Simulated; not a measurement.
# Se4SnHgCu2, r2SCAN: a self-consistent calculation at fixed positions

Program: an electronic-structure code (development build), plane waves with its own PAW datasets. The cell is a slab in vacuum. It was generated, and needn't be a real material.

## Input

Lengths are in Å, energies in eV and positions fractional. Keys for the starting density, mixing and convergence are left out.

```yaml
crystal:
  lattice:
    - [5.937059, 0.0, 0.0]
    - [-0.038094, 6.005774, 0.0]
    - [0.0, 0.0, 15.642383]
  atoms:
    - { symbol: Se, position: [0.683425, 0.655995, 0.224784], spin: 0.0 }
    - { symbol: Se, position: [0.673061, 0.218978, 0.047894], spin: 0.0 }
    - { symbol: Se, position: [0.173332, 0.137659, 0.208268], spin: 0.0 }
    - { symbol: Se, position: [0.187835, 0.646021, 0.048427], spin: 0.0 }
    - { symbol: Sn, position: [0.935866, 0.884919, 0.31009], spin: 0.0 }
    - { symbol: Hg, position: [0.457397, 0.376773, 0.319626], spin: 0.0 }
    - { symbol: Cu, position: [0.917875, 0.440787, 0.137352], spin: 1.0 }
    - { symbol: Cu, position: [0.424129, 0.924913, 0.139174], spin: 1.0 }
kpoints:
  mp_grid: { grid: [3, 3, 1], shift: [0.0, 0.5, 0.0] }
magnetization:
  spin_polarized: true
scf:
  occupations: { method: fermi_dirac, width: 0.0337 }
hamiltonian:
  pseudopotentials: { kind: paw }
  xc: r2scan
basis:
  ecutwfc: 500
```

## Result

- Free energy: -55038.5102 eV per cell, -6879.8138 eV per atom (its zero depends on the PAW datasets)
- Energy extrapolated to zero smearing: -55038.5004 eV per cell
- Valence electrons: 136
- k-points at the start of the run: 5
- Spin: collinear
- Total spin moment of the cell: about 0.1 μB

Electrons near each atom are the smooth valence density's integral over a sphere (radii in Å: Se 1.40, Sn 1.40, Hg 1.40, Cu 1.40). The spheres may overlap, only waves up to 11 Å⁻¹ are summed, and the values aren't ionic charges. The spin moments are the program's own, from other spheres that don't overlap.

| Atom | Electrons | Spin moment, μB |
|---|---|---|
| Se 1 | 15.21 | -0.02 |
| Se 2 | 14.72 | -0.34 |
| Se 3 | 15.09 | -0.02 |
| Se 4 | 14.74 | 0.45 |
| Sn 5 | 12.19 | 0.00 |
| Hg 6 | 18.51 | -0.03 |
| Cu 7 | 18.50 | 0.04 |
| Cu 8 | 18.41 | 0.07 |

Long-wave Fourier components of the smooth valence density, as its integral over the cell times exp(-iG·r), in electrons:

| h k l | d, Å | Re | Im |
|---|---|---|---|
| 0 0 1 | 15.642 | 47.6 | -99.1 |
| 0 0 2 | 7.821 | -29.5 | -42.1 |
| 0 1 0 | 6.006 | -9.00 | -4.52 |
| 1 0 0 | 5.937 | -6.73 | 0.40 |
| 0 1 1 | 5.607 | -5.17 | 3.95 |
| 0 1 -1 | 5.607 | -0.98 | -4.39 |
| 1 0 1 | 5.551 | 3.55 | 4.19 |
| 1 0 -1 | 5.551 | 1.74 | -6.18 |
| 0 0 3 | 5.214 | -2.22 | -8.17 |
| 0 1 2 | 4.763 | -1.37 | -3.61 |
| 0 1 -2 | 4.763 | -5.99 | -0.70 |
| 1 0 2 | 4.729 | 0.59 | -7.73 |
| 1 0 -2 | 4.729 | 3.56 | 3.82 |
| 1 -1 0 | 4.236 | -8.77 | -18.7 |

This state isn't known to be the ground state.
